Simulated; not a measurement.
# B3La3Pt6, r2SCAN: a self-consistent calculation at fixed positions

Program: an electronic-structure code (development build), plane waves with its own PAW datasets. The cell matches entry 1511208 of the Crystallography Open Database, at 1.029 times its volume per atom.

## Input

Lengths are in Å, energies in eV and positions fractional. Keys for the starting density, mixing and convergence are left out.

```yaml
crystal:
  lattice:
    - [5.575147, 0.0, 0.0]
    - [-2.787573, 4.828223, 0.0]
    - [0.0, 0.0, 7.973524]
  atoms:
    - { symbol: B, position: [0.5, 0.0, 0.5] }
    - { symbol: B, position: [0.5, 0.5, 0.83333] }
    - { symbol: B, position: [0.0, 0.5, 0.16667] }
    - { symbol: La, position: [0.5, 0.0, 0.0] }
    - { symbol: La, position: [0.5, 0.5, 0.33333] }
    - { symbol: La, position: [0.0, 0.5, 0.66667] }
    - { symbol: Pt, position: [0.1516, 0.3032, 0.0] }
    - { symbol: Pt, position: [0.8484, 0.1516, 0.33333] }
    - { symbol: Pt, position: [0.6968, 0.8484, 0.66667] }
    - { symbol: Pt, position: [0.8484, 0.6968, 0.0] }
    - { symbol: Pt, position: [0.1516, 0.8484, 0.33333] }
    - { symbol: Pt, position: [0.3032, 0.1516, 0.66667] }
kpoints:
  mp_grid: { grid: [4, 4, 3], shift: [0.0, 0.0, 0.0] }
magnetization:
  spin_polarized: false
scf:
  occupations: { method: fermi_dirac }
  lower_state_search: "off"
hamiltonian:
  pseudopotentials: { kind: paw }
  xc: r2scan
basis:
  ecutwfc: 500
```

## Result

- Free energy: -94496.5479 eV per cell, -7874.7123 eV per atom (its zero depends on the PAW datasets)
- Energy extrapolated to zero smearing: -94496.4924 eV per cell
- Valence electrons: 150
- k-points at the start of the run: 8
- Spin: not polarised

Electrons near each atom are the smooth valence density's integral over a sphere (radii in Å: B 1.15, La 1.40, Pt 1.40). The spheres may overlap, only waves up to 11 Å⁻¹ are summed, and the values aren't ionic charges.

| Atom | Electrons |
|---|---|
| B 1 | 3.04 |
| B 2 | 3.04 |
| B 3 | 3.04 |
| La 4 | 8.22 |
| La 5 | 8.22 |
| La 6 | 8.22 |
| Pt 7 | 17.17 |
| Pt 8 | 17.17 |
| Pt 9 | 17.17 |
| Pt 10 | 17.17 |
| Pt 11 | 17.17 |
| Pt 12 | 17.17 |

Long-wave Fourier components of the smooth valence density, as its integral over the cell times exp(-iG·r), in electrons:

| h k l | d, Å | Re | Im |
|---|---|---|---|
| 1 0 0 | 4.828 | 15.1 | 0.00 |
| 1 -1 0 | 4.828 | 15.1 | 0.00 |
| 0 1 0 | 4.828 | 15.1 | 0.00 |
| 0 1 1 | 4.130 | -16.6 | 0.00 |
| 0 1 -1 | 4.130 | -16.6 | 0.00 |
| 1 0 1 | 4.130 | 8.28 | -14.3 |
| 1 0 -1 | 4.130 | 8.28 | 14.3 |
| 1 -1 1 | 4.130 | 8.28 | 14.3 |
| 1 -1 -1 | 4.130 | 8.28 | -14.3 |
| 0 1 2 | 3.074 | -9.20 | 0.00 |
| 0 1 -2 | 3.074 | -9.20 | 0.00 |
| 1 0 2 | 3.074 | 4.60 | 7.96 |
| 1 0 -2 | 3.074 | 4.60 | -7.96 |
| 1 -1 2 | 3.074 | 4.60 | -7.96 |

This state isn't known to be the ground state.
